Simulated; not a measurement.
# Eu4V8, r2SCAN: a self-consistent calculation at fixed positions

Program: an electronic-structure code (development build), plane waves with its own PAW datasets. The cell is disordered. It was generated, and needn't be a real material.

## Input

Lengths are in Å, energies in eV and positions fractional. Keys for the starting density, mixing and convergence are left out.

```yaml
crystal:
  lattice:
    - [6.248465, 1.333148, 0.531488]
    - [1.50817, 6.829872, 0.007956]
    - [-0.681006, 0.994002, 6.158574]
  atoms:
    - { symbol: Eu, position: [0.921687, 0.649507, 0.524752] }
    - { symbol: Eu, position: [0.758648, 0.441004, 0.924568] }
    - { symbol: Eu, position: [0.393019, 0.851968, 0.531028] }
    - { symbol: Eu, position: [0.667584, 0.109914, 0.291147] }
    - { symbol: V, position: [0.106813, 0.780283, 0.855008] }
    - { symbol: V, position: [0.948747, 0.154789, 0.616738] }
    - { symbol: V, position: [0.100951, 0.037571, 0.116843] }
    - { symbol: V, position: [0.186079, 0.285839, 0.338403] }
    - { symbol: V, position: [0.281248, 0.287405, 0.932689] }
    - { symbol: V, position: [0.460166, 0.416656, 0.600582] }
    - { symbol: V, position: [0.370567, 0.551287, 0.189643] }
    - { symbol: V, position: [0.520565, 0.875322, 0.990004] }
kpoints:
  mp_grid: { grid: [3, 3, 3], shift: [0.5, 0.5, 0.0] }
magnetization:
  spin_polarized: false
scf:
  occupations: { method: fermi_dirac }
  lower_state_search: standard
hamiltonian:
  pseudopotentials: { kind: paw }
  xc: r2scan
basis:
  ecutwfc: 500
```

## Result

- Free energy: -58416.6258 eV per cell, -4868.0521 eV per atom (its zero depends on the PAW datasets)
- Energy extrapolated to zero smearing: -58416.2153 eV per cell
- Valence electrons: 172
- k-points at the start of the run: 14
- Spin: not polarised

Electrons near each atom are the smooth valence density's integral over a sphere (radii in Å: Eu 1.40, V 1.40). The spheres may overlap, only waves up to 11 Å⁻¹ are summed, and the values aren't ionic charges.

| Atom | Electrons |
|---|---|
| Eu 1 | 14.90 |
| Eu 2 | 14.98 |
| Eu 3 | 15.00 |
| Eu 4 | 15.03 |
| V 5 | 12.03 |
| V 6 | 12.04 |
| V 7 | 12.20 |
| V 8 | 12.24 |
| V 9 | 12.08 |
| V 10 | 12.08 |
| V 11 | 12.11 |
| V 12 | 11.93 |

Long-wave Fourier components of the smooth valence density, as its integral over the cell times exp(-iG·r), in electrons:

| h k l | d, Å | Re | Im |
|---|---|---|---|
| 0 1 0 | 6.305 | -0.36 | -8.64 |
| 0 0 1 | 6.212 | -1.36 | -1.50 |
| 1 0 0 | 5.830 | -3.91 | -17.2 |
| 1 1 0 | 5.595 | 7.16 | -6.53 |
| 0 1 1 | 4.776 | -11.2 | -13.5 |
| 1 0 -1 | 4.364 | 1.33 | -13.7 |
| 1 1 1 | 4.325 | 13.2 | -3.79 |
| 1 0 1 | 4.147 | -9.11 | 4.76 |
| 0 1 -1 | 4.142 | 13.1 | 7.91 |
| 1 1 -1 | 4.008 | -6.23 | -14.2 |
| 1 -1 0 | 3.599 | 3.83 | 1.88 |
| 1 2 0 | 3.434 | 4.65 | -13.8 |
| 1 -1 -1 | 3.278 | -14.7 | -2.83 |
| 2 1 0 | 3.201 | 2.10 | -1.84 |

This state isn't known to be the ground state.
